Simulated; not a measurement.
# AlTiNi2, PBE: a self-consistent calculation at fixed positions

Program: an electronic-structure code (development build), plane waves with its own PAW datasets. The cell is a known structure type with other elements put in, then strained and with its atoms displaced. It was generated, and needn't be a real material.

## Input

Lengths are in Å, energies in eV and positions fractional. Keys for the starting density, mixing and convergence are left out.

```yaml
crystal:
  lattice:
    - [-0.108454, 2.886259, 2.865162]
    - [2.810592, -0.01247, 2.769178]
    - [2.833389, 2.813072, -0.035267]
  atoms:
    - { symbol: Al, position: [0.999824, 0.979907, 0.968483] }
    - { symbol: Ti, position: [0.540691, 0.525098, 0.454841] }
    - { symbol: Ni, position: [0.269337, 0.173726, 0.292571] }
    - { symbol: Ni, position: [0.663551, 0.80061, 0.772429] }
kpoints:
  mp_grid: { grid: [5, 6, 6], shift: [0.5, 0.5, 0.5] }
magnetization:
  spin_polarized: false
scf:
  occupations: { method: fermi_dirac }
  lower_state_search: "off"
hamiltonian:
  pseudopotentials: { kind: paw }
  xc: pbe
basis:
  ecutwfc: 420
```

## Result

- Free energy: -14717.6404 eV per cell, -3679.4101 eV per atom (its zero depends on the PAW datasets)
- Energy extrapolated to zero smearing: -14717.6024 eV per cell
- Valence electrons: 51
- k-points at the start of the run: 90
- Spin: not polarised

Electrons near each atom are the smooth valence density's integral over a sphere (radii in Å: Al 1.40, Ti 1.40, Ni 1.38). The spheres may overlap, only waves up to 11 Å⁻¹ are summed, and the values aren't ionic charges.

| Atom | Electrons |
|---|---|
| Al 1 | 2.86 |
| Ti 2 | 11.65 |
| Ni 3 | 18.30 |
| Ni 4 | 18.30 |

Long-wave Fourier components of the smooth valence density, as the integral over the cell of the density times exp(-iG·r), in electrons:

| h k l | d, Å | Re | Im |
|---|---|---|---|
| 1 0 0 | 3.404 | -16.2 | 0.08 |
| 0 0 1 | 3.290 | -8.55 | -1.68 |
| 0 1 0 | 3.255 | 4.07 | 2.22 |
| 1 1 1 | 3.237 | -7.08 | 1.27 |
| 0 1 1 | 2.873 | -17.6 | 4.20 |
| 1 0 1 | 2.854 | -17.1 | 0.15 |
| 1 1 0 | 2.832 | -18.5 | -10.4 |
| 1 0 -1 | 2.064 | 23.1 | 5.78 |
| 1 -1 0 | 2.055 | 20.6 | 1.57 |
| 2 1 1 | 2.031 | 23.5 | 3.98 |
| 1 1 2 | 1.996 | 25.2 | -1.76 |
| 0 1 -1 | 1.990 | 22.0 | 3.23 |
| 1 2 1 | 1.973 | 23.1 | 1.82 |
| 1 -1 -1 | 1.769 | 6.98 | 5.37 |

This state isn't known to be the ground state. Spin polarisation was switched off, and a magnetic state may lie much lower.
